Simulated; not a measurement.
# V2As4, a composed functional: a self-consistent calculation at fixed positions

Program: an electronic-structure code (development build), plane waves with its own PAW datasets. The cell is a known structure type with other elements put in, at an estimated volume. It was generated, and needn't be a real material.

## Input

Lengths are in Å, energies in eV and positions fractional. Keys for the starting density, mixing and convergence are left out.

```yaml
crystal:
  lattice:
    - [5.338263, 0.0, 0.0]
    - [0.0, 6.02764952, 0.0]
    - [0.0, 0.0, 2.90235027]
  atoms:
    - { symbol: V, position: [0.0, 0.0, 0.0], spin: 2.0 }
    - { symbol: V, position: [0.5, 0.5, 0.5], spin: 2.0 }
    - { symbol: As, position: [0.1763, 0.3624, 0.0], spin: 0.0 }
    - { symbol: As, position: [0.8237, 0.6376, 0.0], spin: 0.0 }
    - { symbol: As, position: [0.6763, 0.1376, 0.5], spin: 0.0 }
    - { symbol: As, position: [0.3237, 0.8624, 0.5], spin: 0.0 }
kpoints:
  mp_grid: { grid: [4, 3, 6], shift: [0, 0, 0] }
magnetization:
  spin_polarized: true
scf:
  occupations: { method: fermi_dirac }
hamiltonian:
  pseudopotentials: { kind: paw }
  xc:
    exchange: pbe
    correlation: pbe
    exx: { coeff: 0.424, omega: 0.137 }
basis:
  ecutwfc: 420
```

## Result

- Free energy: -25254.9227 eV per cell, -4209.1538 eV per atom (its zero depends on the PAW datasets)
- Energy extrapolated to zero smearing: -25254.9087 eV per cell
- Valence electrons: 86
- k-points at the start of the run: 24
- Spin: collinear
- Total spin moment of the cell: about 5.6 μB

Electrons near each atom are the smooth valence density's integral over a sphere (radii in Å: V 1.40, As 1.40). The spheres may overlap, only waves up to 11 Å⁻¹ are summed, and the values aren't ionic charges. The spin moments are the program's own, from other spheres that don't overlap.

| Atom | Electrons | Spin moment, μB |
|---|---|---|
| V 1 | 12.82 | 2.04 |
| V 2 | 12.82 | 2.04 |
| As 3 | 14.39 | 0.02 |
| As 4 | 14.39 | 0.02 |
| As 5 | 14.39 | 0.02 |
| As 6 | 14.39 | 0.02 |

Long-wave Fourier components of the smooth valence density, as its integral over the cell times exp(-iG·r), in electrons:

| h k l | d, Å | Re | Im |
|---|---|---|---|
| 1 1 0 | 3.996 | 6.35 | 0.00 |
| 1 -1 0 | 3.996 | 6.35 | 0.00 |
| 0 2 0 | 3.014 | 10.4 | 0.00 |
| 2 0 0 | 2.669 | -7.01 | 0.00 |
| 1 2 0 | 2.624 | 32.1 | 0.00 |
| 1 -2 0 | 2.624 | -32.1 | 0.00 |
| 0 1 1 | 2.615 | -8.65 | 0.00 |
| 0 1 -1 | 2.615 | -8.65 | 0.00 |
| 1 0 1 | 2.550 | 30.8 | 0.00 |
| 1 0 -1 | 2.550 | 30.8 | 0.00 |
| 2 1 0 | 2.441 | -21.0 | 0.00 |
| 2 -1 0 | 2.441 | 21.0 | 0.00 |
| 1 1 1 | 2.348 | -22.7 | 0.00 |
| 1 1 -1 | 2.348 | -22.7 | 0.00 |

This state isn't known to be the ground state.
